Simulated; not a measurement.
# Sb4Mn2Tl2, PBE: a self-consistent calculation at fixed positions

Program: an electronic-structure code (development build), plane waves with its own PAW datasets. The cell is a known structure type with other elements put in, then strained and with its atoms displaced. It was generated, and needn't be a real material.

## Input

Lengths are in Å, energies in eV and positions fractional. Keys for the starting density, mixing and convergence are left out.

```yaml
crystal:
  lattice:
    - [4.215923, 0.000449, 0.117733]
    - [0.000449, 4.18926, 0.045757]
    - [0.289255, 0.112418, 10.399325]
  atoms:
    - { symbol: Sb, position: [0.734002, 0.228378, 0.987394] }
    - { symbol: Sb, position: [0.255009, 0.781749, 0.004298] }
    - { symbol: Mn, position: [0.760705, 0.267059, 0.491513] }
    - { symbol: Mn, position: [0.219799, 0.794946, 0.491023] }
    - { symbol: Sb, position: [0.255293, 0.240144, 0.665087] }
    - { symbol: Sb, position: [0.793968, 0.774413, 0.330549] }
    - { symbol: Tl, position: [0.292602, 0.26225, 0.229961] }
    - { symbol: Tl, position: [0.732504, 0.760215, 0.772053] }
kpoints:
  mp_grid: { grid: [4, 4, 2], shift: [0.0, 0.5, 0.0] }
magnetization:
  spin_polarized: false
scf:
  occupations: { method: fermi_dirac }
  lower_state_search: "off"
hamiltonian:
  pseudopotentials: { kind: paw }
  xc: pbe
basis:
  ecutwfc: 420
```

## Result

- Free energy: -56619.4156 eV per cell, -7077.4270 eV per atom (its zero depends on the PAW datasets)
- Energy extrapolated to zero smearing: -56619.2231 eV per cell
- Valence electrons: 116
- k-points at the start of the run: 16
- Spin: not polarised

Electrons near each atom are the smooth valence density's integral over a sphere (radii in Å: Sb 1.40, Mn 1.40, Tl 1.40). The spheres may overlap, only waves up to 11 Å⁻¹ are summed, and the values aren't ionic charges.

| Atom | Electrons |
|---|---|
| Sb 1 | 13.17 |
| Sb 2 | 13.16 |
| Mn 3 | 14.31 |
| Mn 4 | 14.34 |
| Sb 5 | 13.16 |
| Sb 6 | 13.25 |
| Tl 7 | 11.34 |
| Tl 8 | 11.34 |

Long-wave Fourier components of the smooth valence density, as its integral over the cell times exp(-iG·r), in electrons:

| h k l | d, Å | Re | Im |
|---|---|---|---|
| 0 0 1 | 10.385 | -11.5 | -1.06 |
| 0 0 2 | 5.193 | 18.1 | 4.04 |
| 1 0 0 | 4.211 | 0.94 | 0.00 |
| 0 1 0 | 4.189 | 8.09 | -0.62 |
| 1 0 1 | 3.980 | -6.10 | -1.46 |
| 0 1 1 | 3.914 | 2.69 | 1.03 |
| 0 1 -1 | 3.856 | -1.99 | 0.44 |
| 1 0 -1 | 3.829 | -6.22 | 2.05 |
| 0 0 3 | 3.462 | 10.7 | -1.26 |
| 1 0 2 | 3.364 | -19.2 | 2.59 |
| 0 1 2 | 3.295 | -14.2 | 0.58 |
| 0 1 -2 | 3.226 | 22.1 | -2.02 |
| 1 0 -2 | 3.185 | 24.4 | -3.27 |
| 1 -1 0 | 2.971 | -5.97 | -8.33 |

This state isn't known to be the ground state.
